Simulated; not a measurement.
# NaSn2P2, a composed functional: a self-consistent calculation at fixed positions

Program: an electronic-structure code (development build), plane waves with its own PAW datasets. The cell is a known structure type with other elements put in, then strained and with its atoms displaced. It was generated, and needn't be a real material.

## Input

Lengths are in Å, energies in eV and positions fractional. Keys for the starting density, mixing and convergence are left out.

```yaml
crystal:
  lattice:
    - [3.908471, 0.000434, -0.024642]
    - [-1.95386, 3.349804, 0.029792]
    - [-2.010663, 1.162752, 8.767583]
  atoms:
    - { symbol: Na, position: [0.976767, 0.016615, 0.979942] }
    - { symbol: Sn, position: [0.186394, 0.82995, 0.614731] }
    - { symbol: Sn, position: [0.812559, 0.188985, 0.370486] }
    - { symbol: P, position: [0.358874, 0.594911, 0.236466] }
    - { symbol: P, position: [0.592566, 0.314423, 0.75457] }
kpoints:
  mp_grid: { grid: [4, 4, 1], shift: [0, 0, 0] }
magnetization:
  spin_polarized: false
scf:
  occupations: { method: fermi_dirac, width: 0.0464 }
hamiltonian:
  pseudopotentials: { kind: paw }
  xc:
    exchange: pbe
    correlation: pbe
    exx: [{ coeff: 0.221, omega: 0.697 }, { coeff: 0.114 }]
basis:
  ecutwfc: 420
```

## Result

The hybrid ran on the mesh above. Its free energy and density were then corrected to a 5×5×2 mesh, by adding the change that a PBE run showed between the two meshes.

- Free energy: -15052.9696 eV per cell, -3010.5939 eV per atom (its zero depends on the PAW datasets)
- Valence electrons: 47
- k-points at the start of the run: 10
- Spin: not polarised

Electrons near each atom are the smooth valence density's integral over a sphere (radii in Å: Na 1.40, Sn 1.40, P 1.39). The spheres may overlap, only waves up to 11 Å⁻¹ are summed, and the values aren't ionic charges.

| Atom | Electrons |
|---|---|
| Na 1 | 8.26 |
| Sn 2 | 12.48 |
| Sn 3 | 12.42 |
| P 4 | 4.64 |
| P 5 | 4.75 |

Long-wave Fourier components of the smooth valence density, as its integral over the cell times exp(-iG·r), in electrons:

| h k l | d, Å | Re | Im |
|---|---|---|---|
| 0 0 1 | 8.748 | -9.62 | 0.23 |
| 0 0 2 | 4.374 | 1.83 | 1.62 |
| 1 -1 -1 | 3.355 | 1.82 | 1.58 |
| 1 0 0 | 3.346 | 10.3 | 0.52 |
| 0 1 0 | 3.318 | 11.7 | -2.03 |
| 1 0 -1 | 3.274 | -6.39 | 1.16 |
| 1 -1 0 | 3.256 | -5.18 | 1.01 |
| 0 1 1 | 3.254 | -6.32 | 1.33 |
| 1 -1 -2 | 3.022 | 18.2 | -0.32 |
| 1 0 1 | 2.995 | 9.66 | 1.60 |
| 0 1 -1 | 2.971 | 8.68 | -2.83 |
| 0 0 3 | 2.916 | 15.9 | 3.81 |
| 1 0 -2 | 2.847 | 23.6 | -1.72 |
| 0 1 2 | 2.837 | 22.9 | 2.29 |

This state isn't known to be the ground state.
